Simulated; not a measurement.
# F6TiZn2Cs, LDA with on-site exact exchange: a self-consistent calculation at fixed positions

Program: an electronic-structure code (development build), plane waves with its own PAW datasets. The cell is a known structure type with other elements put in, at an estimated volume. It was generated, and needn't be a real material.

## Input

Lengths are in Å, energies in eV and positions fractional. Keys for the starting density, mixing and convergence are left out.

```yaml
crystal:
  lattice:
    - [0.0, 4.02489527, 4.02489527]
    - [4.02489527, 0.0, 4.02489527]
    - [4.02489527, 4.02489527, 0.0]
  atoms:
    - { symbol: F, position: [0.7807, 0.2193, 0.2193] }
    - { symbol: F, position: [0.2193, 0.7807, 0.2193] }
    - { symbol: F, position: [0.2193, 0.7807, 0.7807] }
    - { symbol: F, position: [0.7807, 0.2193, 0.7807] }
    - { symbol: F, position: [0.2193, 0.2193, 0.7807] }
    - { symbol: F, position: [0.7807, 0.7807, 0.2193] }
    - { symbol: Ti, position: [0.0, 0.0, 0.0] }
    - { symbol: Zn, position: [0.25, 0.25, 0.25] }
    - { symbol: Zn, position: [0.75, 0.75, 0.75] }
    - { symbol: Cs, position: [0.5, 0.5, 0.5] }
kpoints:
  mp_grid: { grid: [4, 4, 4], shift: [0.0, 0.0, 0.0] }
magnetization:
  spin_polarized: true
scf:
  occupations: { method: fermi_dirac }
hamiltonian:
  pseudopotentials: { kind: paw }
  xc: lda
  hubbard:
    projectors: all-electron-ortho-atomic
    sites: [{ species: Ti, l: d, exx: { coeff: 0.23 } }]
basis:
  ecutwfc: 420
```

## Result

- Free energy: -19207.8132 eV per cell, -1920.7813 eV per atom (its zero depends on the PAW datasets)
- Energy extrapolated to zero smearing: -19207.7309 eV per cell
- Valence electrons: 87
- k-points at the start of the run: 8
- Spin: collinear, with every site's spin moment under 0.01 μB

Electrons near each atom are the smooth valence density's integral over a sphere (radii in Å: F 0.96, Ti 1.40, Zn 1.40, Cs 1.40). The spheres may overlap, only waves up to 11 Å⁻¹ are summed, and the values aren't ionic charges.

| Atom | Electrons |
|---|---|
| F 1 | 6.81 |
| F 2 | 6.81 |
| F 3 | 6.81 |
| F 4 | 6.81 |
| F 5 | 6.81 |
| F 6 | 6.81 |
| Ti 7 | 14.15 |
| Zn 8 | 10.76 |
| Zn 9 | 10.76 |
| Cs 10 | 7.12 |

Eigenvalues of the Hubbard occupation matrices (spin up; spin down):

- Ti 7 3d: 0.17 0.17 0.17 0.29 0.29; 0.17 0.17 0.17 0.29 0.29

Long-wave Fourier components of the smooth valence density, as its integral over the cell times exp(-iG·r), in electrons:

| h k l | d, Å | Re | Im |
|---|---|---|---|
| 0 0 1 | 4.647 | 10.8 | 0.00 |
| 0 1 0 | 4.647 | 10.8 | 0.00 |
| 1 0 0 | 4.647 | 10.8 | 0.00 |
| 1 1 1 | 4.647 | 10.8 | 0.00 |
| 0 1 1 | 4.025 | 7.42 | 0.00 |
| 1 0 1 | 4.025 | 7.42 | 0.00 |
| 1 1 0 | 4.025 | 7.42 | 0.00 |
| 0 1 -1 | 2.846 | 16.9 | 0.00 |
| 1 0 -1 | 2.846 | 16.9 | 0.00 |
| 1 1 2 | 2.846 | 16.9 | 0.00 |
| 1 2 1 | 2.846 | 16.9 | 0.00 |
| 1 -1 0 | 2.846 | 16.9 | 0.00 |
| 2 1 1 | 2.846 | 16.9 | 0.00 |
| 0 1 2 | 2.427 | 2.65 | 0.00 |

This state isn't known to be the ground state.
